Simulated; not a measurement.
# I4Pd2, r2SCAN: a self-consistent calculation at fixed positions

Program: an electronic-structure code (development build), plane waves with its own PAW datasets. The cell is a known structure type with other elements put in, at an estimated volume. It was generated, and needn't be a real material.

## Input

Lengths are in Å, energies in eV and positions fractional. Keys for the starting density, mixing and convergence are left out.

```yaml
crystal:
  lattice:
    - [4.14520411, 0.0, 0.0]
    - [0.0, 4.14520411, 0.0]
    - [0.0, 0.0, 11.83393435]
  atoms:
    - { symbol: I, position: [0.0, 0.5, 0.139] }
    - { symbol: I, position: [0.0, 0.5, 0.639] }
    - { symbol: I, position: [0.5, 0.0, 0.361] }
    - { symbol: I, position: [0.5, 0.0, 0.861] }
    - { symbol: Pd, position: [0.0, 0.0, 0.0] }
    - { symbol: Pd, position: [0.5, 0.5, 0.5] }
kpoints:
  mp_grid: { grid: [4, 4, 2], shift: [0.0, 0.0, 0.0] }
magnetization:
  spin_polarized: false
scf:
  occupations: { method: gaussian, width: 0.0719 }
  lower_state_search: "off"
hamiltonian:
  pseudopotentials: { kind: paw }
  xc: r2scan
basis:
  ecutwfc: 500
```

## Result

- Free energy: -44083.6702 eV per cell, -7347.2784 eV per atom (its zero depends on the PAW datasets)
- Energy extrapolated to zero smearing: -44083.6610 eV per cell
- Valence electrons: 104
- k-points at the start of the run: 12
- Spin: not polarised

Electrons near each atom are the smooth valence density's integral over a sphere (radii in Å: I 1.40, Pd 1.40). The spheres may overlap, only waves up to 11 Å⁻¹ are summed, and the values aren't ionic charges.

| Atom | Electrons |
|---|---|
| I 1 | 15.05 |
| I 2 | 15.05 |
| I 3 | 15.05 |
| I 4 | 15.05 |
| Pd 5 | 17.21 |
| Pd 6 | 17.21 |

Long-wave Fourier components of the smooth valence density, as the integral over the cell of the density times exp(-iG·r), in electrons:

| h k l | d, Å | Re | Im |
|---|---|---|---|
| 0 0 2 | 5.917 | 21.7 | 0.00 |
| 0 1 1 | 3.912 | 27.3 | 0.00 |
| 0 1 -1 | 3.912 | 27.3 | 0.00 |
| 1 0 1 | 3.912 | 27.3 | 0.00 |
| 1 0 -1 | 3.912 | 27.3 | 0.00 |
| 0 1 2 | 3.395 | 0.00 | 43.7 |
| 0 1 -2 | 3.395 | 0.00 | -43.7 |
| 1 0 2 | 3.395 | 0.00 | -43.7 |
| 1 0 -2 | 3.395 | 0.00 | 43.7 |
| 0 0 4 | 2.958 | -14.4 | 0.00 |
| 1 1 0 | 2.931 | -16.6 | 0.00 |
| 1 -1 0 | 2.931 | -16.6 | 0.00 |
| 0 1 3 | 2.858 | 22.5 | 0.00 |
| 0 1 -3 | 2.858 | 22.5 | 0.00 |

This state isn't known to be the ground state.
